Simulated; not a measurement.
# NiCl, a composed functional: a self-consistent calculation at fixed positions

Program: an electronic-structure code (development build), plane waves with its own PAW datasets. The cell is a known structure type with other elements put in, at an estimated volume. It was generated, and needn't be a real material.

## Input

Lengths are in Å, energies in eV and positions fractional. Keys for the starting density, mixing and convergence are left out.

```yaml
crystal:
  lattice:
    - [0.0, 2.57518849, 2.57518849]
    - [2.57518849, 0.0, 2.57518849]
    - [2.57518849, 2.57518849, 0.0]
  atoms:
    - { symbol: Ni, position: [0.5, 0.5, 0.5], spin: 2.0 }
    - { symbol: Cl, position: [0.0, 0.0, 0.0], spin: 0.0 }
kpoints:
  mp_grid: { grid: [6, 6, 6], shift: [0, 0, 0] }
magnetization:
  spin_polarized: true
scf:
  occupations: { method: fermi_dirac }
hamiltonian:
  pseudopotentials: { kind: paw }
  xc:
    exchange: pbe
    correlation: pbe
    exx: { coeff: 0.424, omega: 0.123 }
basis:
  ecutwfc: 420
```

## Result

- Free energy: -6919.1778 eV per cell, -3459.5889 eV per atom (its zero depends on the PAW datasets)
- Energy extrapolated to zero smearing: -6919.1778 eV per cell
- Valence electrons: 25
- k-points at the start of the run: 16
- Spin: collinear
- Total spin moment of the cell: about 1.0 μB

Electrons near each atom are the smooth valence density's integral over a sphere (radii in Å: Ni 1.38, Cl 1.28). The spheres may overlap, only waves up to 11 Å⁻¹ are summed, and the values aren't ionic charges. The spin moments are the program's own, from other spheres that don't overlap.

| Atom | Electrons | Spin moment, μB |
|---|---|---|
| Ni 1 | 17.11 | 0.97 |
| Cl 2 | 6.31 | 0.02 |

Long-wave Fourier components of the smooth valence density, as its integral over the cell times exp(-iG·r), in electrons:

| h k l | d, Å | Re | Im |
|---|---|---|---|
| 0 0 1 | 2.974 | -10.2 | 0.00 |
| 0 1 0 | 2.974 | -10.2 | 0.00 |
| 1 0 0 | 2.974 | -10.2 | 0.00 |
| 1 1 1 | 2.974 | -10.2 | 0.00 |
| 0 1 1 | 2.575 | 15.3 | 0.00 |
| 1 0 1 | 2.575 | 15.5 | 0.00 |
| 1 1 0 | 2.575 | 15.3 | 0.00 |
| 0 1 -1 | 1.821 | 10.9 | 0.00 |
| 1 0 -1 | 1.821 | 10.7 | 0.00 |
| 1 1 2 | 1.821 | 10.9 | 0.00 |
| 1 -1 0 | 1.821 | 10.9 | 0.00 |
| 1 2 1 | 1.821 | 10.7 | 0.00 |
| 2 1 1 | 1.821 | 10.9 | 0.00 |
| 0 1 2 | 1.553 | -7.99 | 0.00 |

This state isn't known to be the ground state.
